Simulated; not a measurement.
# Cl5Cs2Ho, PBE: a self-consistent calculation at fixed positions

Program: an electronic-structure code (development build), plane waves with its own PAW datasets. The cell is a crystal's, with a point defect. It was generated, and needn't be a real material.

## Input

Lengths are in Å, energies in eV and positions fractional. Keys for the starting density, mixing and convergence are left out.

```yaml
crystal:
  lattice:
    - [3.784012, 6.477868, -0.083761]
    - [-3.732822, 6.448313, 0.088492]
    - [-0.138823, 0.002202, 5.958609]
  atoms:
    - { symbol: Cl, position: [0.175116, 0.165702, 0.243936] }
    - { symbol: Cl, position: [0.662481, 0.168604, 0.237193] }
    - { symbol: Cl, position: [0.800904, 0.392472, 0.782391] }
    - { symbol: Cl, position: [0.369243, 0.809026, 0.740384] }
    - { symbol: Cl, position: [0.827396, 0.792208, 0.781861] }
    - { symbol: Cs, position: [0.321371, 0.363828, 0.743486] }
    - { symbol: Cs, position: [0.665625, 0.695291, 0.254238] }
    - { symbol: Ho, position: [0.017011, 0.974185, 0.966745] }
kpoints:
  mp_grid: { grid: [3, 3, 3], shift: [0.5, 0.0, 0.5] }
magnetization:
  spin_polarized: false
scf:
  occupations: { method: fermi_dirac }
  lower_state_search: "off"
hamiltonian:
  pseudopotentials: { kind: paw }
  xc: pbe
basis:
  ecutwfc: 420
```

## Result

- Free energy: -28070.7903 eV per cell, -3508.8488 eV per atom (its zero depends on the PAW datasets)
- Energy extrapolated to zero smearing: -28070.3818 eV per cell
- Valence electrons: 74
- k-points at the start of the run: 14
- Spin: not polarised

Electrons near each atom are the smooth valence density's integral over a sphere (radii in Å: Cl 1.28, Cs 1.40, Ho 1.40). The spheres may overlap, only waves up to 11 Å⁻¹ are summed, and the values aren't ionic charges.

| Atom | Electrons |
|---|---|
| Cl 1 | 6.17 |
| Cl 2 | 6.16 |
| Cl 3 | 6.16 |
| Cl 4 | 6.20 |
| Cl 5 | 6.22 |
| Cs 6 | 6.68 |
| Cs 7 | 6.69 |
| Ho 8 | 18.73 |

Long-wave Fourier components of the smooth valence density, as its integral over the cell times exp(-iG·r), in electrons:

| h k l | d, Å | Re | Im |
|---|---|---|---|
| 1 0 0 | 6.516 | 12.1 | 4.48 |
| 0 1 0 | 6.472 | 16.7 | 1.17 |
| 1 1 0 | 6.463 | 11.3 | -5.02 |
| 0 0 1 | 5.954 | 20.0 | 9.57 |
| 1 0 -1 | 4.485 | 13.1 | -3.98 |
| 0 1 1 | 4.472 | 8.27 | -2.22 |
| 1 1 1 | 4.381 | 12.8 | 6.37 |
| 1 1 -1 | 4.377 | 18.6 | -4.40 |
| 1 0 1 | 4.311 | 20.7 | 5.32 |
| 0 1 -1 | 4.296 | 23.0 | 6.26 |
| 1 -1 0 | 3.755 | 19.6 | -4.36 |
| 2 1 0 | 3.750 | 10.4 | -1.39 |
| 1 2 0 | 3.725 | 19.7 | 0.98 |
| 2 0 0 | 3.258 | 0.17 | -0.38 |

This state isn't known to be the ground state.
